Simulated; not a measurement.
# B4P8, PBE: a self-consistent calculation at fixed positions

Program: an electronic-structure code (development build), plane waves with its own PAW datasets. The cell is a known structure type with other elements put in, at an estimated volume. It was generated, and needn't be a real material.

## Input

Lengths are in Å, energies in eV and positions fractional. Keys for the starting density, mixing and convergence are left out.

```yaml
crystal:
  lattice:
    - [6.329722, 0.0, 0.0]
    - [0.0, 7.534284, 0.0]
    - [-1.205186, 0.0, 5.436223]
  atoms:
    - { symbol: B, position: [0.631, 0.063, 0.493] }
    - { symbol: B, position: [0.869, 0.563, 0.007] }
    - { symbol: B, position: [0.369, 0.937, 0.507] }
    - { symbol: B, position: [0.131, 0.437, 0.993] }
    - { symbol: P, position: [0.729, 0.2024, 0.6781] }
    - { symbol: P, position: [0.771, 0.7024, 0.8219] }
    - { symbol: P, position: [0.271, 0.7976, 0.3219] }
    - { symbol: P, position: [0.229, 0.2976, 0.1781] }
    - { symbol: P, position: [0.7494, 0.0344, 0.2824] }
    - { symbol: P, position: [0.7506, 0.5344, 0.2176] }
    - { symbol: P, position: [0.2506, 0.9656, 0.7176] }
    - { symbol: P, position: [0.2494, 0.4656, 0.7824] }
kpoints:
  mp_grid: { grid: [3, 3, 4], shift: [0.0, 0.5, 0.0] }
magnetization:
  spin_polarized: false
scf:
  occupations: { method: fermi_dirac, width: 0.0125 }
  lower_state_search: "off"
hamiltonian:
  pseudopotentials: { kind: paw }
  xc: pbe
basis:
  ecutwfc: 420
```

## Result

- Free energy: -6644.0861 eV per cell, -553.6738 eV per atom (its zero depends on the PAW datasets)
- Energy extrapolated to zero smearing: -6644.0860 eV per cell
- Valence electrons: 52
- k-points at the start of the run: 14
- Spin: not polarised

Electrons near each atom are the smooth valence density's integral over a sphere (radii in Å: B 1.15, P 1.39). The spheres may overlap, only waves up to 11 Å⁻¹ are summed, and the values aren't ionic charges.

| Atom | Electrons |
|---|---|
| B 1 | 4.07 |
| B 2 | 4.07 |
| B 3 | 4.07 |
| B 4 | 4.07 |
| P 5 | 4.79 |
| P 6 | 4.79 |
| P 7 | 4.79 |
| P 8 | 4.79 |
| P 9 | 4.73 |
| P 10 | 4.73 |
| P 11 | 4.73 |
| P 12 | 4.73 |

Long-wave Fourier components of the smooth valence density, as its integral over the cell times exp(-iG·r), in electrons:

| h k l | d, Å | Re | Im |
|---|---|---|---|
| 1 1 0 | 4.778 | -6.17 | 0.00 |
| 1 -1 0 | 4.778 | -6.17 | 0.00 |
| 1 0 -1 | 4.606 | 5.56 | 0.00 |
| 0 1 1 | 4.409 | -12.0 | 0.00 |
| 0 1 -1 | 4.409 | -12.0 | 0.00 |
| 1 1 -1 | 3.930 | -6.22 | 0.00 |
| 1 -1 -1 | 3.930 | 6.22 | 0.00 |
| 0 2 0 | 3.767 | 6.33 | 0.00 |
| 1 0 1 | 3.704 | 6.90 | 0.00 |
| 1 1 1 | 3.324 | -6.60 | 0.00 |
| 1 -1 1 | 3.324 | 6.60 | 0.00 |
| 1 2 0 | 3.217 | 11.4 | 0.00 |
| 1 -2 0 | 3.217 | -11.4 | 0.00 |
| 0 2 1 | 3.096 | 0.37 | 0.00 |

This state isn't known to be the ground state.
